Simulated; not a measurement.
# Zr2As2F2Ba3, RPBE: a self-consistent calculation at fixed positions

Program: an electronic-structure code (development build), plane waves with its own PAW datasets. The cell is a stack of two films. It was generated, and needn't be a real material.

## Input

Lengths are in Å, energies in eV and positions fractional. Keys for the starting density, mixing and convergence are left out.

```yaml
crystal:
  lattice:
    - [3.771047, -0.028024, -0.037587]
    - [-0.705932, 3.718458, 0.077244]
    - [-0.18418, 0.356352, 19.103003]
  atoms:
    - { symbol: Zr, position: [0.786082, 0.768184, 0.222537] }
    - { symbol: Zr, position: [0.290292, 0.257779, 0.117916] }
    - { symbol: As, position: [0.753544, 0.780192, 0.056713] }
    - { symbol: As, position: [0.294857, 0.224477, 0.285859] }
    - { symbol: F, position: [0.333432, 0.768908, 0.169455] }
    - { symbol: F, position: [0.806576, 0.261334, 0.168653] }
    - { symbol: Ba, position: [0.403597, 0.454115, 0.458902] }
    - { symbol: Ba, position: [0.874068, 0.918323, 0.677602] }
    - { symbol: Ba, position: [0.409001, 0.439586, 0.881821] }
kpoints:
  mp_grid: { grid: [5, 5, 1], shift: [0.5, 0.5, 0.0] }
magnetization:
  spin_polarized: false
scf:
  occupations: { method: gaussian, width: 0.2733 }
  lower_state_search: "off"
hamiltonian:
  pseudopotentials: { kind: paw }
  xc: rpbe
basis:
  ecutwfc: 420
```

## Result

- Free energy: -37604.5796 eV per cell, -4178.2866 eV per atom (its zero depends on the PAW datasets)
- Energy extrapolated to zero smearing: -37604.4295 eV per cell
- Valence electrons: 98
- k-points at the start of the run: 13
- Spin: not polarised

Electrons near each atom are the smooth valence density's integral over a sphere (radii in Å: Zr 1.40, As 1.40, F 0.96, Ba 1.40). The spheres may overlap, only waves up to 11 Å⁻¹ are summed, and the values aren't ionic charges.

| Atom | Electrons |
|---|---|
| Zr 1 | 10.37 |
| Zr 2 | 10.34 |
| As 3 | 14.21 |
| As 4 | 14.20 |
| F 5 | 6.91 |
| F 6 | 6.90 |
| Ba 7 | 7.37 |
| Ba 8 | 7.38 |
| Ba 9 | 7.37 |

Long-wave Fourier components of the smooth valence density, as its integral over the cell times exp(-iG·r), in electrons:

| h k l | d, Å | Re | Im |
|---|---|---|---|
| 0 0 1 | 19.090 | 21.6 | -38.5 |
| 0 0 2 | 9.545 | -15.6 | -23.2 |
| 0 0 3 | 6.363 | -11.5 | -0.85 |
| 0 0 4 | 4.772 | -2.02 | 4.68 |
| 0 0 5 | 3.818 | -16.1 | -18.0 |
| 0 1 0 | 3.711 | 0.17 | -0.89 |
| 1 0 0 | 3.699 | -8.40 | -0.90 |
| 0 1 1 | 3.669 | -5.13 | 6.42 |
| 1 0 -1 | 3.640 | 4.89 | 4.03 |
| 1 0 1 | 3.624 | -7.18 | 13.4 |
| 0 1 -1 | 3.618 | 7.06 | 9.47 |
| 0 1 2 | 3.503 | 4.03 | -1.07 |
| 1 0 -2 | 3.464 | -17.0 | 14.0 |
| 1 0 2 | 3.435 | 10.4 | -0.25 |

This state isn't known to be the ground state.
